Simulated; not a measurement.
# Mn2, PBE: a self-consistent calculation at fixed positions

Program: an electronic-structure code (development build), plane waves with its own PAW datasets. The cell is a known structure type with other elements put in, at an estimated volume. It was generated, and needn't be a real material.

## Input

Lengths are in Å, energies in eV and positions fractional. Keys for the starting density, mixing and convergence are left out.

```yaml
crystal:
  lattice:
    - [2.80251582, -0.07495856, -0.00483615]
    - [-1.40223601, 2.46769384, 0.00301977]
    - [-0.17607561, 0.04110912, 4.33293887]
  atoms:
    - { symbol: Mn, position: [0.311057486, 0.635867106, 0.235082337], spin: 3.4, spin_axis: [0.0, 0.0, 1.0] }
    - { symbol: Mn, position: [0.687502279, 0.321892558, 0.77505368], spin: 3.4, spin_axis: [0.87533, 0.0, 0.48352] }
kpoints:
  mp_grid: { grid: [7, 7, 4], shift: [0.0, 0.5, 0.0] }
magnetization:
  noncollinear: true
  spin_orbit: false
scf:
  occupations: { method: cold, width: 0.2078 }
hamiltonian:
  pseudopotentials: { kind: paw }
  xc: pbe
basis:
  ecutwfc: 420
```

## Result

The moments were held by a constraint that the input above leaves out: spin_locking {"lock_directions": true}.

- Free energy: -7796.4888 eV per cell, -3898.2444 eV per atom (its zero depends on the PAW datasets)
- Energy extrapolated to zero smearing: -7796.4929 eV per cell
- Valence electrons: 30
- k-points at the start of the run: 99
- Spin: spinor wavefunctions
- Total spin moment of the cell: about (2.8, 0.0, 4.8) μB

Electrons near each atom are the smooth valence density's integral over a sphere (radii in Å: Mn 1.40). The spheres may overlap, only waves up to 11 Å⁻¹ are summed, and the values aren't ionic charges. The spin moments are the program's own, under a smooth weight round each atom that overlaps its neighbours', so an atom can show some of a neighbour's spin and they needn't add up to the total.

| Atom | Electrons | Spin moment (x, y, z), μB |
|---|---|---|
| Mn 1 | 14.39 | 0.02, 0.00, 2.97 |
| Mn 2 | 14.39 | 2.58, 0.00, 1.46 |

Long-wave Fourier components of the smooth valence density, as its integral over the cell times exp(-iG·r), in electrons:

| h k l | d, Å | Re | Im |
|---|---|---|---|
| 0 0 1 | 4.333 | 3.13 | -0.10 |
| 1 -1 0 | 2.454 | -10.1 | 1.30 |
| 0 1 0 | 2.429 | -9.77 | -1.30 |
| 1 0 0 | 2.398 | -6.69 | -0.03 |
| 1 -1 -1 | 2.175 | -14.4 | 1.39 |
| 0 0 2 | 2.166 | -15.6 | 0.99 |
| 1 0 -1 | 2.127 | 13.8 | 0.50 |
| 0 1 1 | 2.127 | 11.9 | 1.21 |
| 0 1 -1 | 2.111 | -13.9 | -2.32 |
| 1 -1 1 | 2.099 | 11.6 | -1.86 |
| 1 0 1 | 2.070 | -14.9 | 0.41 |
| 1 -1 -2 | 1.659 | 4.16 | -0.27 |
| 1 0 -2 | 1.634 | 7.09 | 0.48 |
| 0 1 2 | 1.624 | 8.72 | 0.60 |
